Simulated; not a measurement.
# Sb4Se4I4, PBE: a self-consistent calculation at fixed positions

Program: an electronic-structure code (development build), plane waves with its own PAW datasets. The cell is strained, with displaced atoms. It was generated, and needn't be a real material.

## Input

Lengths are in Å, energies in eV and positions fractional. Keys for the starting density, mixing and convergence are left out.

```yaml
crystal:
  lattice:
    - [8.368841, -0.193868, 0.036388]
    - [-0.091986, 4.111829, -0.040453]
    - [0.043559, -0.102059, 9.934912]
  atoms:
    - { symbol: Sb, position: [0.118851, 0.252419, 0.14979] }
    - { symbol: Sb, position: [0.392589, 0.774431, 0.619861] }
    - { symbol: Sb, position: [0.610325, 0.237628, 0.360095] }
    - { symbol: Sb, position: [0.884142, 0.771322, 0.919257] }
    - { symbol: Se, position: [0.812006, 0.253171, 0.071319] }
    - { symbol: Se, position: [0.684238, 0.708069, 0.546913] }
    - { symbol: Se, position: [0.333483, 0.28933, 0.452172] }
    - { symbol: Se, position: [0.132398, 0.768134, 0.94442] }
    - { symbol: I, position: [0.466573, 0.174342, 0.843675] }
    - { symbol: I, position: [0.983755, 0.743679, 0.312336] }
    - { symbol: I, position: [0.026349, 0.270174, 0.663833] }
    - { symbol: I, position: [0.489873, 0.752339, 0.194033] }
kpoints:
  mp_grid: { grid: [2, 5, 2], shift: [0.5, 0.5, 0.0] }
magnetization:
  spin_polarized: false
scf:
  occupations: { method: fermi_dirac }
  lower_state_search: "off"
hamiltonian:
  pseudopotentials: { kind: paw }
  xc: pbe
basis:
  ecutwfc: 420
```

## Result

- Free energy: -77864.4936 eV per cell, -6488.7078 eV per atom (its zero depends on the PAW datasets)
- Energy extrapolated to zero smearing: -77864.4907 eV per cell
- Valence electrons: 192
- k-points at the start of the run: 10
- Spin: not polarised

Electrons near each atom are the smooth valence density's integral over a sphere (radii in Å: Sb 1.40, Se 1.40, I 1.40). The spheres may overlap, only waves up to 11 Å⁻¹ are summed, and the values aren't ionic charges.

| Atom | Electrons |
|---|---|
| Sb 1 | 12.96 |
| Sb 2 | 13.05 |
| Sb 3 | 13.11 |
| Sb 4 | 13.47 |
| Se 5 | 15.11 |
| Se 6 | 15.00 |
| Se 7 | 15.13 |
| Se 8 | 15.45 |
| I 9 | 15.11 |
| I 10 | 15.13 |
| I 11 | 15.07 |
| I 12 | 15.17 |

Long-wave Fourier components of the smooth valence density, as its integral over the cell times exp(-iG·r), in electrons:

| h k l | d, Å | Re | Im |
|---|---|---|---|
| 0 0 1 | 9.933 | 0.26 | -9.84 |
| 1 0 0 | 8.362 | 1.42 | -1.67 |
| 1 0 1 | 6.423 | 35.6 | 2.92 |
| 1 0 -1 | 6.372 | 20.2 | 2.90 |
| 0 0 2 | 4.967 | 10.8 | -1.77 |
| 1 0 2 | 4.285 | 2.97 | 1.73 |
| 1 0 -2 | 4.255 | 2.19 | 12.0 |
| 2 0 0 | 4.181 | 29.6 | 2.95 |
| 0 1 0 | 4.108 | 2.41 | 1.16 |
| 2 0 1 | 3.865 | -8.13 | 0.83 |
| 2 0 -1 | 3.843 | 14.9 | 1.47 |
| 0 1 -1 | 3.823 | 14.1 | -3.10 |
| 0 1 1 | 3.770 | 7.08 | 7.58 |
| 1 -1 0 | 3.755 | 1.56 | -5.44 |

This state isn't known to be the ground state.
